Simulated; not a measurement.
# Cu2Ir4S7, r2SCAN: a self-consistent calculation at fixed positions

Program: an electronic-structure code (development build), plane waves with its own PAW datasets. The cell is a crystal's, with a point defect. It was generated, and needn't be a real material.

## Input

Lengths are in Å, energies in eV and positions fractional. Keys for the starting density, mixing and convergence are left out.

```yaml
crystal:
  lattice:
    - [-0.00269, 4.869929, 4.987978]
    - [4.942173, -0.06273, 5.048018]
    - [4.924213, 4.912009, -0.04477]
  atoms:
    - { symbol: Cu, position: [0.038358, 0.978614, 0.037026] }
    - { symbol: Cu, position: [0.273762, 0.208676, 0.250682] }
    - { symbol: Ir, position: [0.666811, 0.597693, 0.612693] }
    - { symbol: Ir, position: [0.119546, 0.633241, 0.64584] }
    - { symbol: Ir, position: [0.615869, 0.59495, 0.137612] }
    - { symbol: Ir, position: [0.613488, 0.141183, 0.604629] }
    - { symbol: S, position: [0.3552, 0.384748, 0.399434] }
    - { symbol: S, position: [0.426641, 0.387197, 0.796033] }
    - { symbol: S, position: [0.820923, 0.388923, 0.882431] }
    - { symbol: S, position: [0.86086, 0.389089, 0.376477] }
    - { symbol: S, position: [0.807542, 0.925846, 0.847903] }
    - { symbol: S, position: [0.322557, 0.863046, 0.431246] }
    - { symbol: S, position: [0.862775, 0.872373, 0.362342] }
kpoints:
  mp_grid: { grid: [3, 3, 3], shift: [0.0, 0.0, 0.0] }
magnetization:
  spin_polarized: false
scf:
  occupations: { method: fermi_dirac }
  lower_state_search: "off"
hamiltonian:
  pseudopotentials: { kind: paw }
  xc: r2scan
basis:
  ecutwfc: 500
```

## Result

- Free energy: -67397.3338 eV per cell, -5184.4103 eV per atom (its zero depends on the PAW datasets)
- Energy extrapolated to zero smearing: -67397.2130 eV per cell
- Valence electrons: 148
- k-points at the start of the run: 14
- Spin: not polarised

Electrons near each atom are the smooth valence density's integral over a sphere (radii in Å: Cu 1.40, Ir 1.40, S 1.32). The spheres may overlap, only waves up to 11 Å⁻¹ are summed, and the values aren't ionic charges.

| Atom | Electrons |
|---|---|
| Cu 1 | 18.65 |
| Cu 2 | 18.72 |
| Ir 3 | 16.38 |
| Ir 4 | 16.12 |
| Ir 5 | 15.89 |
| Ir 6 | 16.38 |
| S 7 | 5.59 |
| S 8 | 5.81 |
| S 9 | 5.72 |
| S 10 | 5.55 |
| S 11 | 5.52 |
| S 12 | 5.68 |
| S 13 | 5.74 |

Long-wave Fourier components of the smooth valence density, as its integral over the cell times exp(-iG·r), in electrons:

| h k l | d, Å | Re | Im |
|---|---|---|---|
| 0 1 0 | 5.787 | -6.35 | -1.66 |
| 0 0 1 | 5.759 | -12.0 | -2.93 |
| 1 0 0 | 5.695 | -3.41 | 6.13 |
| 1 1 1 | 5.691 | -7.97 | -7.01 |
| 1 1 0 | 5.040 | 6.19 | 1.47 |
| 0 1 1 | 4.934 | 1.91 | -9.40 |
| 1 0 1 | 4.921 | -1.57 | -1.01 |
| 0 1 -1 | 3.559 | 27.1 | 10.6 |
| 1 2 1 | 3.531 | 25.5 | 2.54 |
| 1 0 -1 | 3.521 | 33.6 | -2.96 |
| 1 -1 0 | 3.492 | 30.2 | -21.5 |
| 2 1 1 | 3.485 | 31.6 | 0.23 |
| 1 1 2 | 3.477 | 25.2 | -12.9 |
| 1 2 0 | 3.048 | 17.5 | 33.1 |

This state isn't known to be the ground state.
